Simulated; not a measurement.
# O6Tb2H6, r2SCAN: a self-consistent calculation at fixed positions

Program: an electronic-structure code (development build), plane waves with its own PAW datasets. The cell is strained, with displaced atoms. It was generated, and needn't be a real material.

## Input

Lengths are in Å, energies in eV and positions fractional. Keys for the starting density, mixing and convergence are left out.

```yaml
crystal:
  lattice:
    - [6.224561, -0.150056, -0.037373]
    - [-3.242232, 5.57103, -0.014961]
    - [-0.021329, -0.022173, 3.580426]
  atoms:
    - { symbol: O, position: [0.396612, 0.310697, 0.254855] }
    - { symbol: O, position: [0.084971, 0.392736, 0.749913] }
    - { symbol: O, position: [0.686777, 0.085796, 0.25222] }
    - { symbol: O, position: [0.607146, 0.68856, 0.74508] }
    - { symbol: O, position: [0.919681, 0.606216, 0.248093] }
    - { symbol: O, position: [0.308795, 0.915424, 0.74915] }
    - { symbol: Tb, position: [0.334105, 0.665812, 0.250008] }
    - { symbol: Tb, position: [0.669265, 0.333678, 0.753047] }
    - { symbol: H, position: [0.268718, 0.141053, 0.257015] }
    - { symbol: H, position: [0.138156, 0.279751, 0.754055] }
    - { symbol: H, position: [0.856239, 0.13048, 0.244948] }
    - { symbol: H, position: [0.725562, 0.856899, 0.744464] }
    - { symbol: H, position: [0.868035, 0.722299, 0.251571] }
    - { symbol: H, position: [0.143903, 0.868449, 0.752658] }
kpoints:
  mp_grid: { grid: [4, 4, 5], shift: [0.5, 0.5, 0.0] }
magnetization:
  spin_polarized: false
scf:
  occupations: { method: fermi_dirac, width: 0.0136 }
  lower_state_search: standard
hamiltonian:
  pseudopotentials: { kind: paw }
  xc: r2scan
basis:
  ecutwfc: 500
```

## Result

- Free energy: -23422.2542 eV per cell, -1673.0182 eV per atom (its zero depends on the PAW datasets)
- Energy extrapolated to zero smearing: -23422.2542 eV per cell
- Valence electrons: 80
- k-points at the start of the run: 40
- Spin: not polarised

Electrons near each atom are the smooth valence density's integral over a sphere (radii in Å: O 0.95, Tb 1.40, H 0.66). The spheres may overlap, only waves up to 11 Å⁻¹ are summed, and the values aren't ionic charges.

| Atom | Electrons |
|---|---|
| O 1 | 5.90 |
| O 2 | 5.92 |
| O 3 | 5.92 |
| O 4 | 5.92 |
| O 5 | 5.91 |
| O 6 | 5.95 |
| Tb 7 | 16.69 |
| Tb 8 | 16.70 |
| H 9 | 1.09 |
| H 10 | 1.12 |
| H 11 | 1.15 |
| H 12 | 1.14 |
| H 13 | 1.09 |
| H 14 | 1.24 |

Long-wave Fourier components of the smooth valence density, as its integral over the cell times exp(-iG·r), in electrons:

| h k l | d, Å | Re | Im |
|---|---|---|---|
| 1 -1 0 | 5.526 | -17.6 | -0.04 |
| 0 1 0 | 5.491 | -17.5 | -0.09 |
| 1 0 0 | 5.304 | -17.1 | 0.03 |
| 0 0 1 | 3.580 | -0.17 | 0.01 |
| 1 -2 0 | 3.223 | 12.6 | -0.49 |
| 2 -1 0 | 3.110 | 12.4 | -0.47 |
| 1 1 0 | 3.091 | 12.4 | -0.08 |
| 0 1 -1 | 3.017 | -12.1 | -0.20 |
| 1 -1 -1 | 3.011 | -12.2 | -0.31 |
| 1 -1 1 | 2.998 | 11.6 | -0.17 |
| 1 0 -1 | 2.991 | 12.3 | -0.12 |
| 0 1 1 | 2.982 | 11.7 | -0.11 |
| 1 0 1 | 2.945 | -11.6 | 0.47 |
| 2 -2 0 | 2.763 | -11.8 | 0.48 |

This state isn't known to be the ground state.
